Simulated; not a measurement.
# Cl2O2Mn2, r2SCAN: a self-consistent calculation at fixed positions

Program: an electronic-structure code (development build), plane waves with its own PAW datasets. The cell is disordered. It was generated, and needn't be a real material.

## Input

Lengths are in Å, energies in eV and positions fractional. Keys for the starting density, mixing and convergence are left out.

```yaml
crystal:
  lattice:
    - [4.405354, -0.446595, 0.219102]
    - [0.550213, 4.269124, -0.280177]
    - [-0.279442, -0.552869, 4.484545]
  atoms:
    - { symbol: Cl, position: [0.389216, 0.542957, 0.162492] }
    - { symbol: Cl, position: [0.14612, 0.771443, 0.7928] }
    - { symbol: O, position: [0.641818, 0.914319, 0.4752] }
    - { symbol: O, position: [0.771513, 0.803649, 0.084942] }
    - { symbol: Mn, position: [0.652902, 0.448168, 0.649501] }
    - { symbol: Mn, position: [0.151826, 0.09386, 0.366381] }
kpoints:
  mp_grid: { grid: [4, 4, 4], shift: [0.5, 0.5, 0.5] }
magnetization:
  spin_polarized: false
scf:
  occupations: { method: methfessel_paxton, width: 0.0188 }
  lower_state_search: "off"
hamiltonian:
  pseudopotentials: { kind: paw }
  xc: r2scan
basis:
  ecutwfc: 500
```

## Result

- Free energy: -11099.9098 eV per cell, -1849.9850 eV per atom (its zero depends on the PAW datasets)
- Energy extrapolated to zero smearing: -11099.9098 eV per cell
- Valence electrons: 56
- k-points at the start of the run: 32
- Spin: not polarised

Electrons near each atom are the smooth valence density's integral over a sphere (radii in Å: Cl 1.28, O 0.95, Mn 1.40). The spheres may overlap, only waves up to 11 Å⁻¹ are summed, and the values aren't ionic charges.

| Atom | Electrons |
|---|---|
| Cl 1 | 6.35 |
| Cl 2 | 6.28 |
| O 3 | 5.46 |
| O 4 | 5.45 |
| Mn 5 | 14.04 |
| Mn 6 | 13.98 |

Long-wave Fourier components of the smooth valence density, as its integral over the cell times exp(-iG·r), in electrons:

| h k l | d, Å | Re | Im |
|---|---|---|---|
| 0 0 1 | 4.442 | -12.3 | -2.12 |
| 1 0 0 | 4.432 | -3.30 | 2.04 |
| 0 1 0 | 4.231 | 0.67 | 2.86 |
| 0 1 -1 | 3.410 | -2.39 | 22.0 |
| 1 0 1 | 3.145 | -7.95 | -5.80 |
| 1 0 -1 | 3.130 | 11.7 | 3.91 |
| 1 1 0 | 3.098 | 6.93 | -9.84 |
| 1 -1 0 | 3.024 | 15.7 | -7.99 |
| 0 1 1 | 2.805 | -5.25 | -3.83 |
| 1 1 -1 | 2.724 | -0.40 | 2.41 |
| 1 -1 1 | 2.682 | 6.51 | -4.54 |
| 1 1 1 | 2.391 | -3.80 | 17.9 |
| 1 -1 -1 | 2.350 | -11.4 | 13.0 |
| 0 0 2 | 2.221 | -0.98 | -2.45 |

This state isn't known to be the ground state.
